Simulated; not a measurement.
# H2Al2Be, PBEsol: a self-consistent calculation at fixed positions

Program: an electronic-structure code (development build), plane waves with its own PAW datasets. The cell is a known structure type with other elements put in, then strained and with its atoms displaced. It was generated, and needn't be a real material.

## Input

Lengths are in Å, energies in eV and positions fractional. Keys for the starting density, mixing and convergence are left out.

```yaml
crystal:
  lattice:
    - [1.966664, 3.363562, 0.016003]
    - [-1.978437, 3.370359, 0.010042]
    - [0.006219, 0.015689, 4.243358]
  atoms:
    - { symbol: H, position: [0.347667, 0.316663, 0.089118] }
    - { symbol: H, position: [0.64451, 0.662058, 0.890542] }
    - { symbol: Al, position: [0.314976, 0.353658, 0.461405] }
    - { symbol: Al, position: [0.674236, 0.674339, 0.530024] }
    - { symbol: Be, position: [0.99171, 0.999533, 0.002918] }
kpoints:
  mp_grid: { grid: [5, 5, 4], shift: [0.0, 0.5, 0.5] }
magnetization:
  spin_polarized: false
scf:
  occupations: { method: fermi_dirac }
  lower_state_search: "off"
hamiltonian:
  pseudopotentials: { kind: paw }
  xc: pbesol
basis:
  ecutwfc: 420
```

## Result

- Free energy: -1165.8133 eV per cell, -233.1627 eV per atom (its zero depends on the PAW datasets)
- Energy extrapolated to zero smearing: -1165.7952 eV per cell
- Valence electrons: 10
- k-points at the start of the run: 50
- Spin: not polarised

Electrons near each atom are the smooth valence density's integral over a sphere (radii in Å: H 0.66, Al 1.40, Be 1.31). The spheres may overlap, only waves up to 11 Å⁻¹ are summed, and the values aren't ionic charges.

| Atom | Electrons |
|---|---|
| H 1 | 0.66 |
| H 2 | 0.67 |
| Al 3 | 2.66 |
| Al 4 | 2.70 |
| Be 5 | 1.16 |

Long-wave Fourier components of the smooth valence density, as its integral over the cell times exp(-iG·r), in electrons:

| h k l | d, Å | Re | Im |
|---|---|---|---|
| 0 0 1 | 4.243 | -0.41 | -0.01 |
| 0 1 0 | 3.409 | -1.02 | 0.04 |
| 1 0 0 | 3.399 | -1.01 | -0.01 |
| 1 1 0 | 3.367 | -0.95 | 0.02 |
| 1 0 1 | 2.661 | -0.96 | -0.10 |
| 0 1 1 | 2.659 | -0.78 | -0.15 |
| 0 1 -1 | 2.656 | 0.82 | -0.03 |
| 1 1 1 | 2.647 | 0.84 | 0.03 |
| 1 0 -1 | 2.644 | 0.53 | 0.03 |
| 1 1 -1 | 2.628 | -0.81 | -0.01 |
| 0 0 2 | 2.122 | 0.24 | 0.04 |
| 1 -1 0 | 1.972 | 0.51 | -0.08 |
| 1 2 0 | 1.954 | 0.54 | 0.18 |
| 2 1 0 | 1.948 | 0.45 | 0.11 |

This state isn't known to be the ground state.
